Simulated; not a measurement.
# H6Er2O6, r2SCAN: a self-consistent calculation at fixed positions

Program: an electronic-structure code (development build), plane waves with its own PAW datasets. The cell matches entry 4031387 of the Crystallography Open Database, at 0.996 times its volume per atom.

## Input

Lengths are in Å, energies in eV and positions fractional. Keys for the starting density, mixing and convergence are left out.

```yaml
crystal:
  lattice:
    - [6.23484958, 0.0, 0.0]
    - [-3.11742479, 5.39954152, 0.0]
    - [0.0, 0.0, 3.5223954]
  atoms:
    - { symbol: H, position: [0.23, 0.14, 0.25] }
    - { symbol: H, position: [0.09, 0.23, 0.75] }
    - { symbol: H, position: [0.86, 0.09, 0.25] }
    - { symbol: H, position: [0.77, 0.86, 0.75] }
    - { symbol: H, position: [0.91, 0.77, 0.25] }
    - { symbol: H, position: [0.14, 0.91, 0.75] }
    - { symbol: Er, position: [0.33333, 0.66667, 0.25], spin: 3.0 }
    - { symbol: Er, position: [0.66666, 0.33333, 0.75], spin: 3.0 }
    - { symbol: O, position: [0.3945, 0.3101, 0.25] }
    - { symbol: O, position: [0.0844, 0.3945, 0.75] }
    - { symbol: O, position: [0.6899, 0.0844, 0.25] }
    - { symbol: O, position: [0.6055, 0.6899, 0.75] }
    - { symbol: O, position: [0.9156, 0.6055, 0.25] }
    - { symbol: O, position: [0.3101, 0.9156, 0.75] }
kpoints:
  mp_grid: { grid: [4, 4, 5], shift: [0.0, 0.0, 0.0] }
magnetization:
  spin_polarized: true
scf:
  occupations: { method: fermi_dirac }
hamiltonian:
  pseudopotentials: { kind: paw }
  xc: r2scan
basis:
  ecutwfc: 500
```

## Result

- Free energy: -27718.5579 eV per cell, -1979.8970 eV per atom (its zero depends on the PAW datasets)
- Energy extrapolated to zero smearing: -27718.5579 eV per cell
- Valence electrons: 86
- k-points at the start of the run: 42 (the crystal's symmetry wasn't imposed)
- Spin: collinear
- Total spin moment of the cell: about 6.0 μB

Electrons near each atom are the smooth valence density's integral over a sphere (radii in Å: H 0.66, Er 1.40, O 0.95). The spheres may overlap, only waves up to 11 Å⁻¹ are summed, and the values aren't ionic charges. The spin moments are the program's own, from other spheres that don't overlap.

| Atom | Electrons | Spin moment, μB |
|---|---|---|
| H 1 | 0.90 | 0.00 |
| H 2 | 0.90 | 0.00 |
| H 3 | 0.90 | 0.00 |
| H 4 | 0.90 | 0.00 |
| H 5 | 0.90 | 0.00 |
| H 6 | 0.90 | 0.00 |
| Er 7 | 19.77 | 2.97 |
| Er 8 | 19.77 | 2.97 |
| O 9 | 5.82 | 0.00 |
| O 10 | 5.82 | 0.00 |
| O 11 | 5.82 | 0.00 |
| O 12 | 5.82 | 0.00 |
| O 13 | 5.82 | 0.00 |
| O 14 | 5.82 | 0.00 |

Long-wave Fourier components of the smooth valence density, as its integral over the cell times exp(-iG·r), in electrons:

| h k l | d, Å | Re | Im |
|---|---|---|---|
| 0 1 0 | 5.399 | -19.6 | 0.00 |
| 1 0 0 | 5.399 | -19.6 | 0.00 |
| 1 -1 0 | 5.399 | -19.6 | 0.00 |
| 0 0 1 | 3.522 | 0.03 | 0.00 |
| 1 1 0 | 3.117 | 18.7 | 0.00 |
| 1 -2 0 | 3.117 | 18.7 | 0.00 |
| 2 -1 0 | 3.117 | 18.7 | 0.00 |
| 0 1 1 | 2.950 | 17.0 | 0.00 |
| 0 1 -1 | 2.950 | -17.0 | 0.00 |
| 1 0 1 | 2.950 | -17.0 | 0.00 |
| 1 0 -1 | 2.950 | 17.0 | 0.00 |
| 1 -1 1 | 2.950 | 17.0 | 0.00 |
| 1 -1 -1 | 2.950 | -17.0 | 0.00 |
| 0 2 0 | 2.700 | -14.3 | 0.00 |

This state isn't known to be the ground state. An open f shell has many self-consistent states, and a run often ends in a higher one.
